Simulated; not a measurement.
# Ge4Cu2Fe4, r2SCAN0: a self-consistent calculation at fixed positions

Program: an electronic-structure code (development build), plane waves with its own PAW datasets. The cell matches entry 1540756 of the Crystallography Open Database, at 0.987 times its volume per atom.

## Input

Lengths are in Å, energies in eV and positions fractional. Keys for the starting density, mixing and convergence are left out.

```yaml
crystal:
  lattice:
    - [4.956695, 0.0, 0.0]
    - [0.0, 3.953009, 0.0]
    - [0.0, 0.0, 6.747996]
  atoms:
    - { symbol: Ge, position: [0.25, 0.5, 0.803] }
    - { symbol: Ge, position: [0.75, 0.5, 0.197] }
    - { symbol: Cu, position: [0.0, 0.0, 0.0] }
    - { symbol: Cu, position: [0.5, 0.0, 0.0] }
    - { symbol: Fe, position: [0.25, 0.5, 0.154] }
    - { symbol: Fe, position: [0.75, 0.5, 0.846] }
    - { symbol: Fe, position: [0.0, 0.5, 0.5] }
    - { symbol: Fe, position: [0.5, 0.5, 0.5] }
    - { symbol: Ge, position: [0.25, 0.0, 0.374] }
    - { symbol: Ge, position: [0.75, 0.0, 0.626] }
kpoints:
  mp_grid: { grid: [2, 3, 2], shift: [0, 0, 0] }
magnetization:
  spin_polarized: false
scf:
  occupations: { method: fermi_dirac }
hamiltonian:
  pseudopotentials: { kind: paw }
  xc: r2scan0
basis:
  ecutwfc: 500
```

## Result

The hybrid ran on the mesh above. Its free energy and density were then corrected to a 4×5×3 mesh, by adding the change that an r2SCAN run showed between the two meshes.

- Free energy: -48392.8037 eV per cell, -4839.2804 eV per atom (its zero depends on the PAW datasets)
- Valence electrons: 158
- k-points at the start of the run: 8
- Spin: not polarised

Electrons near each atom are the smooth valence density's integral over a sphere (radii in Å: Ge 1.40, Cu 1.40, Fe 1.40). The spheres may overlap, only waves up to 11 Å⁻¹ are summed, and the values aren't ionic charges.

| Atom | Electrons |
|---|---|
| Ge 1 | 13.24 |
| Ge 2 | 13.24 |
| Cu 3 | 18.83 |
| Cu 4 | 18.83 |
| Fe 5 | 16.20 |
| Fe 6 | 16.20 |
| Fe 7 | 16.20 |
| Fe 8 | 16.20 |
| Ge 9 | 13.12 |
| Ge 10 | 13.12 |

Long-wave Fourier components of the smooth valence density, as its integral over the cell times exp(-iG·r), in electrons:

| h k l | d, Å | Re | Im |
|---|---|---|---|
| 0 0 1 | 6.748 | 13.3 | 0.00 |
| 1 0 1 | 3.995 | -16.6 | 0.00 |
| 1 0 -1 | 3.995 | 16.6 | 0.00 |
| 0 1 0 | 3.953 | -20.1 | 0.00 |
| 0 1 1 | 3.411 | 20.2 | 0.00 |
| 0 1 -1 | 3.411 | 20.2 | 0.00 |
| 0 0 2 | 3.374 | 30.2 | 0.00 |
| 1 1 1 | 2.810 | -12.6 | 0.00 |
| 1 1 -1 | 2.810 | 12.6 | 0.00 |
| 1 -1 1 | 2.810 | -12.6 | 0.00 |
| 1 -1 -1 | 2.810 | 12.6 | 0.00 |
| 1 0 2 | 2.789 | 9.15 | 0.00 |
| 1 0 -2 | 2.789 | -9.15 | 0.00 |
| 0 1 2 | 2.566 | 27.4 | 0.00 |

This state isn't known to be the ground state.
